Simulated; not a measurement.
# Si4O8, r2SCAN: a self-consistent calculation at fixed positions

Program: an electronic-structure code (development build), plane waves with its own PAW datasets. The cell is a known structure type with other elements put in, at an estimated volume. It was generated, and needn't be a real material.

## Input

Lengths are in Å, energies in eV and positions fractional. Keys for the starting density, mixing and convergence are left out.

```yaml
crystal:
  lattice:
    - [4.221836, 0.0, 0.0]
    - [0.0, 4.221836, 0.0]
    - [0.0, 0.0, 4.221836]
  atoms:
    - { symbol: Si, position: [0.0, 0.0, 0.0] }
    - { symbol: Si, position: [0.5, 0.0, 0.5] }
    - { symbol: Si, position: [0.5, 0.5, 0.0] }
    - { symbol: Si, position: [0.0, 0.5, 0.5] }
    - { symbol: O, position: [0.3417, 0.3417, 0.3417] }
    - { symbol: O, position: [0.1583, 0.6583, 0.8417] }
    - { symbol: O, position: [0.8417, 0.1583, 0.6583] }
    - { symbol: O, position: [0.6583, 0.8417, 0.1583] }
    - { symbol: O, position: [0.6583, 0.6583, 0.6583] }
    - { symbol: O, position: [0.8417, 0.3417, 0.1583] }
    - { symbol: O, position: [0.1583, 0.8417, 0.3417] }
    - { symbol: O, position: [0.3417, 0.1583, 0.8417] }
kpoints:
  mp_grid: { grid: [4, 4, 4], shift: [0.0, 0.0, 0.0] }
magnetization:
  spin_polarized: false
scf:
  occupations: { method: fermi_dirac }
  lower_state_search: "off"
hamiltonian:
  pseudopotentials: { kind: paw }
  xc: r2scan
basis:
  ecutwfc: 500
```

## Result

- Free energy: -7111.2474 eV per cell, -592.6040 eV per atom (its zero depends on the PAW datasets)
- Energy extrapolated to zero smearing: -7111.2474 eV per cell
- Valence electrons: 64
- k-points at the start of the run: 11
- Spin: not polarised

Electrons near each atom are the smooth valence density's integral over a sphere (radii in Å: Si 1.40, O 0.95). The spheres may overlap, only waves up to 11 Å⁻¹ are summed, and the values aren't ionic charges.

| Atom | Electrons |
|---|---|
| Si 1 | 7.56 |
| Si 2 | 7.56 |
| Si 3 | 7.56 |
| Si 4 | 7.56 |
| O 5 | 6.19 |
| O 6 | 6.19 |
| O 7 | 6.19 |
| O 8 | 6.19 |
| O 9 | 6.19 |
| O 10 | 6.19 |
| O 11 | 6.19 |
| O 12 | 6.19 |

Long-wave Fourier components of the smooth valence density, as the integral over the cell of the density times exp(-iG·r), in electrons:

| h k l | d, Å | Re | Im |
|---|---|---|---|
| 1 1 1 | 2.438 | -3.41 | 0.00 |
| 1 1 -1 | 2.438 | -3.41 | 0.00 |
| 1 -1 1 | 2.438 | -3.41 | 0.00 |
| 1 -1 -1 | 2.438 | -3.41 | 0.00 |
| 0 0 2 | 2.111 | -10.3 | 0.00 |
| 0 2 0 | 2.111 | -10.3 | 0.00 |
| 2 0 0 | 2.111 | -10.3 | 0.00 |
| 0 2 1 | 1.888 | 18.0 | 0.00 |
| 0 2 -1 | 1.888 | -18.0 | 0.00 |
| 1 0 2 | 1.888 | 18.0 | 0.00 |
| 1 0 -2 | 1.888 | -18.0 | 0.00 |
| 2 1 0 | 1.888 | 18.0 | 0.00 |
| 2 -1 0 | 1.888 | -18.0 | 0.00 |
| 1 1 2 | 1.724 | -8.34 | 0.00 |

This state isn't known to be the ground state.
